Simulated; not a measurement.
# Te2ONa3, PBE: a self-consistent calculation at fixed positions

Program: an electronic-structure code (development build), plane waves with its own PAW datasets. The cell is a crystal's, with a point defect. It was generated, and needn't be a real material.

## Input

Lengths are in Å, energies in eV and positions fractional. Keys for the starting density, mixing and convergence are left out.

```yaml
crystal:
  lattice:
    - [-3.204172, 6.68301, 3.495512]
    - [3.326144, 0.086065, 3.445355]
    - [3.507858, 3.541172, -0.095649]
  atoms:
    - { symbol: Te, position: [0.012604, 0.022097, 0.993085] }
    - { symbol: Te, position: [0.493302, 0.497209, 0.027533] }
    - { symbol: O, position: [0.120869, 0.33506, 0.294172] }
    - { symbol: Na, position: [0.631569, 0.849779, 0.261859] }
    - { symbol: Na, position: [0.366194, 0.134325, 0.754751] }
    - { symbol: Na, position: [0.882706, 0.642378, 0.699935] }
kpoints:
  mp_grid: { grid: [3, 4, 4], shift: [0.5, 0.0, 0.0] }
magnetization:
  spin_polarized: false
scf:
  occupations: { method: methfessel_paxton, width: 0.1236 }
  lower_state_search: "off"
hamiltonian:
  pseudopotentials: { kind: paw }
  xc: pbe
basis:
  ecutwfc: 420
```

## Result

- Free energy: -18985.5500 eV per cell, -3164.2583 eV per atom (its zero depends on the PAW datasets)
- Energy extrapolated to zero smearing: -18985.5486 eV per cell
- Valence electrons: 65
- k-points at the start of the run: 26
- Spin: not polarised

Electrons near each atom are the smooth valence density's integral over a sphere (radii in Å: Te 1.40, O 0.95, Na 1.40). The spheres may overlap, only waves up to 11 Å⁻¹ are summed, and the values aren't ionic charges.

| Atom | Electrons |
|---|---|
| Te 1 | 13.99 |
| Te 2 | 14.16 |
| O 3 | 5.24 |
| Na 4 | 8.35 |
| Na 5 | 8.36 |
| Na 6 | 8.31 |

Long-wave Fourier components of the smooth valence density, as its integral over the cell times exp(-iG·r), in electrons:

| h k l | d, Å | Re | Im |
|---|---|---|---|
| 1 0 0 | 7.777 | -0.97 | -0.24 |
| 1 0 1 | 4.240 | 0.31 | 1.68 |
| 0 1 0 | 4.155 | 1.80 | -0.11 |
| 0 0 1 | 4.136 | 19.5 | 0.50 |
| 0 1 1 | 4.127 | 3.75 | -1.74 |
| 1 1 1 | 3.988 | 23.6 | -5.44 |
| 2 0 0 | 3.889 | 22.2 | 1.28 |
| 1 -1 0 | 3.850 | 26.4 | -1.45 |
| 1 1 0 | 3.504 | -4.65 | -2.76 |
| 2 0 1 | 3.413 | -4.55 | -2.06 |
| 1 -1 -1 | 3.379 | -4.73 | 3.54 |
| 1 0 -1 | 3.255 | -4.96 | -6.00 |
| 2 1 1 | 3.160 | -1.63 | -2.72 |
| 2 -1 0 | 3.014 | -2.86 | -2.56 |

This state isn't known to be the ground state.
